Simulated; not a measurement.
# Ag2La2Sb4, r2SCAN: a self-consistent calculation at fixed positions

Program: an electronic-structure code (development build), plane waves with its own PAW datasets. The cell matches entry 1509437 of the Crystallography Open Database, at 0.991 times its volume per atom.

## Input

Lengths are in Å, energies in eV and positions fractional. Keys for the starting density, mixing and convergence are left out.

```yaml
crystal:
  lattice:
    - [4.345191, 0.0, 0.0]
    - [0.0, 4.345191, 0.0]
    - [0.0, 0.0, 10.752827]
  atoms:
    - { symbol: Ag, position: [0.75, 0.25, 0.0] }
    - { symbol: Ag, position: [0.25, 0.75, 0.0] }
    - { symbol: La, position: [0.25, 0.25, 0.7651] }
    - { symbol: La, position: [0.75, 0.75, 0.2349] }
    - { symbol: Sb, position: [0.25, 0.25, 0.322] }
    - { symbol: Sb, position: [0.75, 0.75, 0.678] }
    - { symbol: Sb, position: [0.75, 0.25, 0.5] }
    - { symbol: Sb, position: [0.25, 0.75, 0.5] }
kpoints:
  mp_grid: { grid: [4, 4, 2], shift: [0.0, 0.0, 0.5] }
magnetization:
  spin_polarized: false
scf:
  occupations: { method: methfessel_paxton, width: 0.1723 }
  lower_state_search: "off"
hamiltonian:
  pseudopotentials: { kind: paw }
  xc: r2scan
basis:
  ecutwfc: 500
```

## Result

- Free energy: -53733.2994 eV per cell, -6716.6624 eV per atom (its zero depends on the PAW datasets)
- Energy extrapolated to zero smearing: -53733.2983 eV per cell
- Valence electrons: 120
- k-points at the start of the run: 6
- Spin: not polarised

Electrons near each atom are the smooth valence density's integral over a sphere (radii in Å: Ag 1.40, La 1.40, Sb 1.40). The spheres may overlap, only waves up to 11 Å⁻¹ are summed, and the values aren't ionic charges.

| Atom | Electrons |
|---|---|
| Ag 1 | 17.99 |
| Ag 2 | 17.99 |
| La 3 | 8.23 |
| La 4 | 8.23 |
| Sb 5 | 13.36 |
| Sb 6 | 13.36 |
| Sb 7 | 13.28 |
| Sb 8 | 13.28 |

Long-wave Fourier components of the smooth valence density, as its integral over the cell times exp(-iG·r), in electrons:

| h k l | d, Å | Re | Im |
|---|---|---|---|
| 0 0 1 | 10.753 | -2.36 | 0.00 |
| 0 0 2 | 5.376 | 27.4 | 0.00 |
| 0 1 1 | 4.029 | -7.91 | 0.00 |
| 0 1 -1 | 4.029 | 7.91 | 0.00 |
| 1 0 1 | 4.029 | -7.91 | 0.00 |
| 1 0 -1 | 4.029 | 7.91 | 0.00 |
| 0 0 3 | 3.584 | 25.3 | 0.00 |
| 0 1 2 | 3.380 | 17.0 | 0.00 |
| 0 1 -2 | 3.380 | -17.0 | 0.00 |
| 1 0 2 | 3.380 | 17.0 | 0.00 |
| 1 0 -2 | 3.380 | -17.0 | 0.00 |
| 1 1 0 | 3.072 | 17.5 | 0.00 |
| 1 -1 0 | 3.072 | -17.5 | 0.00 |
| 1 1 1 | 2.954 | 14.3 | 0.00 |

This state isn't known to be the ground state.
